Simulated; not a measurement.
# As2I2O6, RPBE: a self-consistent calculation at fixed positions

Program: an electronic-structure code (development build), plane waves with its own PAW datasets. The cell is a known structure type with other elements put in, at an estimated volume. It was generated, and needn't be a real material.

## Input

Lengths are in Å, energies in eV and positions fractional. Keys for the starting density, mixing and convergence are left out.

```yaml
crystal:
  lattice:
    - [2.830691, 4.902901, 0.0]
    - [-2.830691, 4.902901, 0.0]
    - [0.0, -3.268601, 5.577392]
  atoms:
    - { symbol: As, position: [0.3386, 0.3386, 0.0158] }
    - { symbol: As, position: [0.6614, 0.6614, 0.9842] }
    - { symbol: I, position: [0.139, 0.139, 0.417] }
    - { symbol: I, position: [0.861, 0.861, 0.583] }
    - { symbol: O, position: [0.2987, 0.5477, 0.7821] }
    - { symbol: O, position: [0.9357, 0.2987, 0.7821] }
    - { symbol: O, position: [0.5477, 0.9357, 0.7821] }
    - { symbol: O, position: [0.7013, 0.4523, 0.2179] }
    - { symbol: O, position: [0.0643, 0.7013, 0.2179] }
    - { symbol: O, position: [0.4523, 0.0643, 0.2179] }
kpoints:
  mp_grid: { grid: [4, 4, 3], shift: [0.5, 0.5, 0.0] }
magnetization:
  spin_polarized: false
scf:
  occupations: { method: fermi_dirac }
  lower_state_search: "off"
hamiltonian:
  pseudopotentials: { kind: paw }
  xc: rpbe
basis:
  ecutwfc: 420
```

## Result

- Free energy: -28168.3622 eV per cell, -2816.8362 eV per atom (its zero depends on the PAW datasets)
- Energy extrapolated to zero smearing: -28168.2578 eV per cell
- Valence electrons: 100
- k-points at the start of the run: 24
- Spin: not polarised

Electrons near each atom are the smooth valence density's integral over a sphere (radii in Å: As 1.40, I 1.40, O 0.95). The spheres may overlap, only waves up to 11 Å⁻¹ are summed, and the values aren't ionic charges.

| Atom | Electrons |
|---|---|
| As 1 | 13.89 |
| As 2 | 13.89 |
| I 3 | 14.78 |
| I 4 | 14.78 |
| O 5 | 5.50 |
| O 6 | 5.50 |
| O 7 | 5.50 |
| O 8 | 5.50 |
| O 9 | 5.50 |
| O 10 | 5.50 |

Long-wave Fourier components of the smooth valence density, as its integral over the cell times exp(-iG·r), in electrons:

| h k l | d, Å | Re | Im |
|---|---|---|---|
| 0 0 1 | 5.577 | 7.75 | 0.00 |
| 0 1 0 | 4.705 | 0.43 | 0.00 |
| 1 0 0 | 4.705 | 0.43 | 0.00 |
| 1 1 -1 | 4.705 | 0.43 | 0.00 |
| 1 0 -1 | 4.230 | -18.1 | 0.00 |
| 0 1 -1 | 4.230 | -18.1 | 0.00 |
| 1 1 0 | 4.230 | -18.1 | 0.00 |
| 1 1 -2 | 3.182 | -30.2 | 0.00 |
| 0 1 1 | 3.182 | -30.2 | 0.00 |
| 1 0 1 | 3.182 | -30.2 | 0.00 |
| 1 -1 0 | 2.831 | 26.0 | 0.00 |
| 1 2 -1 | 2.831 | 26.0 | 0.00 |
| 2 1 -1 | 2.831 | 26.0 | 0.00 |
| 0 0 2 | 2.789 | 4.85 | 0.00 |

This state isn't known to be the ground state.
